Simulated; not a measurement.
# Tl2S4Cr2, a composed functional: a self-consistent calculation at fixed positions

Program: an electronic-structure code (development build), plane waves with its own PAW datasets. The cell is strained, with displaced atoms. It was generated, and needn't be a real material.

## Input

Lengths are in Å, energies in eV and positions fractional. Keys for the starting density, mixing and convergence are left out.

```yaml
crystal:
  lattice:
    - [5.489692, 3.156143, -0.02501]
    - [-1.84694, 3.185661, 0.0002]
    - [1.803866, 1.037491, 7.493033]
  atoms:
    - { symbol: Tl, position: [0.328712, 0.519144, 0.504031] }
    - { symbol: Tl, position: [0.829464, 0.983656, 0.496854] }
    - { symbol: S, position: [0.115346, 0.515173, 0.172164] }
    - { symbol: S, position: [0.612205, 0.031448, 0.165674] }
    - { symbol: Cr, position: [0.00204, 0.997339, 0.005819] }
    - { symbol: Cr, position: [0.484242, 0.468972, 0.998877] }
    - { symbol: S, position: [0.392225, 0.977125, 0.829867] }
    - { symbol: S, position: [0.887966, 0.492523, 0.830249] }
kpoints:
  mp_grid: { grid: [3, 5, 3], shift: [0.5, 0.0, 0.0] }
magnetization:
  spin_polarized: false
scf:
  occupations: { method: fermi_dirac, width: 0.0304 }
  lower_state_search: "off"
hamiltonian:
  pseudopotentials: { kind: paw }
  xc: { exchange: { slater: 0.5, rpw86: 0.5 }, correlation: pbe }
basis:
  ecutwfc: 420
```

## Result

- Free energy: -32815.8795 eV per cell, -4101.9849 eV per atom (its zero depends on the PAW datasets)
- Energy extrapolated to zero smearing: -32815.8551 eV per cell
- Valence electrons: 78
- k-points at the start of the run: 23
- Spin: not polarised

Electrons near each atom are the smooth valence density's integral over a sphere (radii in Å: Tl 1.40, S 1.32, Cr 1.40). The spheres may overlap, only waves up to 11 Å⁻¹ are summed, and the values aren't ionic charges.

| Atom | Electrons |
|---|---|
| Tl 1 | 11.14 |
| Tl 2 | 11.14 |
| S 3 | 5.29 |
| S 4 | 5.25 |
| Cr 5 | 13.22 |
| Cr 6 | 13.33 |
| S 7 | 5.28 |
| S 8 | 5.21 |

Long-wave Fourier components of the smooth valence density, as its integral over the cell times exp(-iG·r), in electrons:

| h k l | d, Å | Re | Im |
|---|---|---|---|
| 0 0 1 | 7.501 | 13.1 | -0.27 |
| 1 0 0 | 6.108 | -0.04 | -1.37 |
| 1 0 1 | 5.500 | 0.03 | -2.02 |
| 1 0 -1 | 4.222 | -0.34 | -0.37 |
| 0 0 2 | 3.751 | 30.3 | -0.76 |
| 0 1 0 | 3.682 | 0.14 | -0.05 |
| 1 0 2 | 3.655 | -0.72 | -1.48 |
| 0 1 1 | 3.306 | -0.28 | -4.16 |
| 0 1 -1 | 3.305 | 0.74 | -2.78 |
| 1 -1 0 | 3.159 | 16.5 | 11.4 |
| 1 1 0 | 3.149 | 18.1 | 15.7 |
| 2 0 1 | 3.132 | 18.0 | -10.5 |
| 1 -1 1 | 3.064 | 13.0 | -13.8 |
| 1 1 1 | 3.055 | 15.0 | -9.76 |

This state isn't known to be the ground state.
